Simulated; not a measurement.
# Eu4H4I4, PBE +U: a self-consistent calculation at fixed positions

Program: an electronic-structure code (development build), plane waves with its own PAW datasets. The cell is a known structure type with other elements put in, at an estimated volume. It was generated, and needn't be a real material.

## Input

Lengths are in Å, energies in eV and positions fractional. Keys for the starting density, mixing and convergence are left out.

```yaml
crystal:
  lattice:
    - [8.47164649, 0.0, 0.0]
    - [0.0, 4.23582325, 0.0]
    - [0.0, 0.0, 9.30299667]
  atoms:
    - { symbol: Eu, position: [0.0, 0.5, 0.16] }
    - { symbol: Eu, position: [0.5, 0.5, 0.16] }
    - { symbol: Eu, position: [0.25, 0.0, 0.84] }
    - { symbol: Eu, position: [0.75, 0.0, 0.84] }
    - { symbol: H, position: [0.0, 0.0, 0.0] }
    - { symbol: H, position: [0.5, 0.0, 0.0] }
    - { symbol: H, position: [0.25, 0.5, 0.0] }
    - { symbol: H, position: [0.75, 0.5, 0.0] }
    - { symbol: I, position: [0.0, 0.5, 0.675] }
    - { symbol: I, position: [0.5, 0.5, 0.675] }
    - { symbol: I, position: [0.25, 0.0, 0.325] }
    - { symbol: I, position: [0.75, 0.0, 0.325] }
kpoints:
  mp_grid: { grid: [2, 4, 2], shift: [0.0, 0.0, 0.0] }
magnetization:
  spin_polarized: true
scf:
  occupations: { method: fermi_dirac, width: 0.1489 }
hamiltonian:
  pseudopotentials: { kind: paw }
  xc: pbe
  hubbard:
    projectors: all-electron-ortho-atomic
    sites: [{ species: Eu, l: f, u: 3.63, j: 0.58 }]
basis:
  ecutwfc: 420
```

## Result

- Free energy: -65194.0158 eV per cell, -5432.8346 eV per atom (its zero depends on the PAW datasets)
- Energy extrapolated to zero smearing: -65194.0082 eV per cell
- Valence electrons: 140
- k-points at the start of the run: 12
- Spin: collinear
- Total spin moment of the cell: about 28.0 μB

Electrons near each atom are the smooth valence density's integral over a sphere (radii in Å: Eu 1.40, H 0.66, I 1.40). The spheres may overlap, only waves up to 11 Å⁻¹ are summed, and the values aren't ionic charges. The spin moments are the program's own, from other spheres that don't overlap.

| Atom | Electrons | Spin moment, μB |
|---|---|---|
| Eu 1 | 14.79 | 6.77 |
| Eu 2 | 14.79 | 6.77 |
| Eu 3 | 14.79 | 6.77 |
| Eu 4 | 14.79 | 6.77 |
| H 5 | 0.63 | -0.01 |
| H 6 | 0.63 | -0.01 |
| H 7 | 0.63 | -0.01 |
| H 8 | 0.63 | -0.01 |
| I 9 | 15.14 | -0.03 |
| I 10 | 15.14 | -0.03 |
| I 11 | 15.14 | -0.03 |
| I 12 | 15.14 | -0.03 |

Long-wave Fourier components of the smooth valence density, as its integral over the cell times exp(-iG·r), in electrons:

| h k l | d, Å | Re | Im |
|---|---|---|---|
| 0 0 1 | 9.303 | 8.71 | 0.00 |
| 0 0 2 | 4.652 | -49.7 | 0.00 |
| 0 1 1 | 3.855 | 0.00 | -4.00 |
| 0 1 -1 | 3.855 | 0.00 | 4.00 |
| 2 0 1 | 3.855 | 0.00 | 4.00 |
| 2 0 -1 | 3.855 | 0.00 | -4.00 |
| 0 1 2 | 3.132 | 0.00 | 70.8 |
| 0 1 -2 | 3.132 | 0.00 | -70.8 |
| 2 0 2 | 3.132 | 0.00 | -70.8 |
| 2 0 -2 | 3.132 | 0.00 | 70.8 |
| 0 0 3 | 3.101 | 4.08 | 0.00 |
| 2 1 0 | 2.995 | -76.3 | 0.00 |
| 2 -1 0 | 2.995 | -76.3 | 0.00 |
| 2 1 1 | 2.851 | 0.41 | 0.00 |

This state isn't known to be the ground state.
